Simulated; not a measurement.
# Cu2Ga2S4, PBE: a self-consistent calculation at fixed positions

Program: an electronic-structure code (development build), plane waves with its own PAW datasets. The cell matches entry 9009886 of the Crystallography Open Database, at 0.992 times its volume per atom.

## Input

Lengths are in Å, energies in eV and positions fractional. Keys for the starting density, mixing and convergence are left out.

```yaml
crystal:
  lattice:
    - [0.0, 5.333698, 0.0]
    - [5.333698, 0.0, 0.0]
    - [2.666849, 2.666849, -5.223721]
  atoms:
    - { symbol: Cu, position: [0.0, 0.0, 0.0] }
    - { symbol: Cu, position: [0.75, 0.25, 0.5] }
    - { symbol: Ga, position: [0.5, 0.5, 0.0] }
    - { symbol: Ga, position: [0.25, 0.75, 0.5] }
    - { symbol: S, position: [0.375, 0.37885, 0.75] }
    - { symbol: S, position: [0.62115, 0.125, 0.25] }
    - { symbol: S, position: [0.875, 0.87115, 0.75] }
    - { symbol: S, position: [0.12885, 0.625, 0.25] }
kpoints:
  mp_grid: { grid: [4, 4, 4], shift: [0.0, 0.0, 0.5] }
magnetization:
  spin_polarized: false
scf:
  occupations: { method: fermi_dirac }
  lower_state_search: "off"
hamiltonian:
  pseudopotentials: { kind: paw }
  xc: pbe
basis:
  ecutwfc: 420
```

## Result

- Free energy: -24429.2487 eV per cell, -3053.6561 eV per atom (its zero depends on the PAW datasets)
- Energy extrapolated to zero smearing: -24429.2486 eV per cell
- Valence electrons: 88
- k-points at the start of the run: 11
- Spin: not polarised

Electrons near each atom are the smooth valence density's integral over a sphere (radii in Å: Cu 1.40, Ga 1.40, S 1.32). The spheres may overlap, only waves up to 11 Å⁻¹ are summed, and the values aren't ionic charges.

| Atom | Electrons |
|---|---|
| Cu 1 | 18.84 |
| Cu 2 | 18.84 |
| Ga 3 | 12.44 |
| Ga 4 | 12.44 |
| S 5 | 5.48 |
| S 6 | 5.48 |
| S 7 | 5.48 |
| S 8 | 5.48 |

Long-wave Fourier components of the smooth valence density, as its integral over the cell times exp(-iG·r), in electrons:

| h k l | d, Å | Re | Im |
|---|---|---|---|
| 0 1 0 | 4.750 | 5.87 | -5.87 |
| 0 1 1 | 4.750 | 5.87 | 5.87 |
| 1 0 0 | 4.750 | 5.87 | 5.87 |
| 1 0 1 | 4.750 | 5.87 | -5.87 |
| 1 1 0 | 3.058 | 47.6 | 10.9 |
| 1 1 2 | 3.058 | 47.6 | -10.9 |
| 1 -1 1 | 3.058 | 47.6 | 10.9 |
| 1 -1 -1 | 3.058 | 47.6 | -10.9 |
| 0 1 2 | 2.916 | 5.65 | -5.65 |
| 0 1 -1 | 2.916 | 5.65 | 5.65 |
| 1 0 2 | 2.916 | 5.65 | 5.65 |
| 1 0 -1 | 2.916 | 5.65 | -5.65 |
| 0 2 1 | 2.667 | 36.1 | 0.00 |
| 2 0 1 | 2.667 | 36.1 | 0.00 |

This state isn't known to be the ground state.
